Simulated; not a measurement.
# F12Ni2Pt2, r2SCAN: a self-consistent calculation at fixed positions

Program: an electronic-structure code (development build), plane waves with its own PAW datasets. The cell is a known structure type with other elements put in, at an estimated volume. It was generated, and needn't be a real material.

## Input

Lengths are in Å, energies in eV and positions fractional. Keys for the starting density, mixing and convergence are left out.

```yaml
crystal:
  lattice:
    - [2.383793, 4.215224, 0.0]
    - [-4.851913, 0.0, 0.0]
    - [-2.317995, -1.353432, 9.03976]
  atoms:
    - { symbol: F, position: [0.3632, 0.2519, 0.1264] }
    - { symbol: F, position: [0.6368, 0.7481, 0.8736] }
    - { symbol: Ni, position: [0.0, 0.0, 0.0] }
    - { symbol: Ni, position: [0.5, 0.5, 0.5] }
    - { symbol: F, position: [0.7091, 0.9583, 0.1262] }
    - { symbol: F, position: [0.2909, 0.0417, 0.8738] }
    - { symbol: F, position: [0.4627, 0.8554, 0.3741] }
    - { symbol: F, position: [0.5373, 0.1446, 0.6259] }
    - { symbol: F, position: [0.999, 0.5848, 0.1287] }
    - { symbol: F, position: [0.001, 0.4152, 0.8713] }
    - { symbol: F, position: [0.0893, 0.196, 0.3709] }
    - { symbol: F, position: [0.9107, 0.804, 0.6291] }
    - { symbol: F, position: [0.7561, 0.4943, 0.3735] }
    - { symbol: F, position: [0.2439, 0.5057, 0.6265] }
    - { symbol: Pt, position: [0.7305, 0.2236, 0.25] }
    - { symbol: Pt, position: [0.2695, 0.7764, 0.75] }
kpoints:
  mp_grid: { grid: [4, 4, 2], shift: [0.0, 0.0, 0.5] }
magnetization:
  spin_polarized: false
scf:
  occupations: { method: fermi_dirac }
  lower_state_search: "off"
hamiltonian:
  pseudopotentials: { kind: paw }
  xc: r2scan
basis:
  ecutwfc: 500
```

## Result

- Free energy: -46471.6845 eV per cell, -2904.4803 eV per atom (its zero depends on the PAW datasets)
- Energy extrapolated to zero smearing: -46471.4516 eV per cell
- Valence electrons: 156
- k-points at the start of the run: 16
- Spin: not polarised

Electrons near each atom are the smooth valence density's integral over a sphere (radii in Å: F 0.96, Ni 1.38, Pt 1.40). The spheres may overlap, only waves up to 11 Å⁻¹ are summed, and the values aren't ionic charges.

| Atom | Electrons |
|---|---|
| F 1 | 6.79 |
| F 2 | 6.79 |
| Ni 3 | 17.85 |
| Ni 4 | 17.87 |
| F 5 | 6.78 |
| F 6 | 6.78 |
| F 7 | 6.78 |
| F 8 | 6.78 |
| F 9 | 6.77 |
| F 10 | 6.77 |
| F 11 | 6.78 |
| F 12 | 6.78 |
| F 13 | 6.78 |
| F 14 | 6.78 |
| Pt 15 | 17.94 |
| Pt 16 | 17.94 |

Long-wave Fourier components of the smooth valence density, as its integral over the cell times exp(-iG·r), in electrons:

| h k l | d, Å | Re | Im |
|---|---|---|---|
| 0 0 2 | 4.520 | 1.26 | 0.00 |
| 0 1 0 | 4.177 | 4.83 | 0.00 |
| 1 0 0 | 4.169 | -3.09 | 0.00 |
| 1 -1 -1 | 4.130 | -1.86 | 0.00 |
| 0 1 1 | 4.025 | 1.83 | 0.00 |
| 1 0 -1 | 4.019 | 1.84 | 0.00 |
| 1 -1 0 | 4.014 | 2.00 | 0.00 |
| 0 1 -1 | 3.595 | 57.5 | 0.00 |
| 1 0 1 | 3.589 | 57.9 | 0.00 |
| 1 -1 -2 | 3.543 | 57.3 | 0.00 |
| 1 -1 1 | 3.333 | 1.81 | 0.00 |
| 0 1 2 | 3.322 | -4.03 | 0.00 |
| 1 0 -2 | 3.319 | 2.27 | 0.00 |
| 0 0 3 | 3.013 | 0.02 | 0.00 |

This state isn't known to be the ground state.
